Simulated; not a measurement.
# Ga2H2Ge2Ca2Cu2Na2Te2, PBE: a self-consistent calculation at fixed positions

Program: an electronic-structure code (development build), plane waves with its own PAW datasets. The cell is a stack of two films. It was generated, and needn't be a real material.

## Input

Lengths are in Å, energies in eV and positions fractional. Keys for the starting density, mixing and convergence are left out.

```yaml
crystal:
  lattice:
    - [4.234858, -0.029843, 0.073518]
    - [0.032112, -4.612038, 0.11518]
    - [0.257082, -0.374311, 15.054451]
  atoms:
    - { symbol: Ga, position: [0.327771, 0.262973, 0.202305] }
    - { symbol: Ga, position: [0.830647, 0.305373, 0.446994] }
    - { symbol: H, position: [0.3361, 0.923451, 0.217263] }
    - { symbol: H, position: [0.849358, 0.922657, 0.457351] }
    - { symbol: Ge, position: [0.897472, 0.461865, 0.12285] }
    - { symbol: Ge, position: [0.362064, 0.420525, 0.356182] }
    - { symbol: Ca, position: [0.355575, 0.813273, 0.042602] }
    - { symbol: Ca, position: [0.853863, 0.829268, 0.295609] }
    - { symbol: Cu, position: [0.989752, 0.445255, 0.55875] }
    - { symbol: Cu, position: [0.444143, 0.946542, 0.567854] }
    - { symbol: Na, position: [0.996327, 0.963555, 0.880543] }
    - { symbol: Na, position: [0.499656, 0.437765, 0.719491] }
    - { symbol: Te, position: [0.926529, 0.934309, 0.667898] }
    - { symbol: Te, position: [0.475563, 0.429418, 0.93731] }
kpoints:
  mp_grid: { grid: [4, 4, 2], shift: [0.5, 0.5, 0.0] }
magnetization:
  spin_polarized: false
scf:
  occupations: { method: fermi_dirac }
  lower_state_search: "off"
hamiltonian:
  pseudopotentials: { kind: paw }
  xc: pbe
basis:
  ecutwfc: 420
```

## Result

- Free energy: -50005.2732 eV per cell, -3571.8052 eV per atom (its zero depends on the PAW datasets)
- Energy extrapolated to zero smearing: -50005.1990 eV per cell
- Valence electrons: 164
- k-points at the start of the run: 16
- Spin: not polarised

Electrons near each atom are the smooth valence density's integral over a sphere (radii in Å: Ga 1.40, H 0.66, Ge 1.40, Ca 1.40, Cu 1.40, Na 1.40, Te 1.40). The spheres may overlap, only waves up to 11 Å⁻¹ are summed, and the values aren't ionic charges.

| Atom | Electrons |
|---|---|
| Ga 1 | 12.33 |
| Ga 2 | 12.60 |
| H 3 | 0.69 |
| H 4 | 0.62 |
| Ge 5 | 12.90 |
| Ge 6 | 12.98 |
| Ca 7 | 8.72 |
| Ca 8 | 8.47 |
| Cu 9 | 18.67 |
| Cu 10 | 18.27 |
| Na 11 | 8.26 |
| Na 12 | 8.27 |
| Te 13 | 14.21 |
| Te 14 | 14.30 |

Long-wave Fourier components of the smooth valence density, as its integral over the cell times exp(-iG·r), in electrons:

| h k l | d, Å | Re | Im |
|---|---|---|---|
| 0 0 1 | 15.034 | -24.2 | -1.09 |
| 0 0 2 | 7.517 | 17.9 | -22.0 |
| 0 0 3 | 5.011 | 2.67 | 26.0 |
| 0 1 0 | 4.607 | -18.0 | -17.0 |
| 0 1 1 | 4.468 | -18.6 | 24.4 |
| 0 1 -1 | 4.345 | 5.98 | -10.3 |
| 1 0 0 | 4.233 | 1.66 | -2.87 |
| 1 0 1 | 4.111 | -18.3 | -7.11 |
| 1 0 -1 | 4.039 | -4.91 | -10.6 |
| 0 1 2 | 4.018 | -0.23 | -9.50 |
| 0 1 -2 | 3.845 | -15.4 | 6.55 |
| 0 0 4 | 3.759 | -15.7 | -1.28 |
| 1 0 2 | 3.743 | -0.37 | -8.92 |
| 1 0 -2 | 3.636 | -0.01 | 13.1 |

This state isn't known to be the ground state.
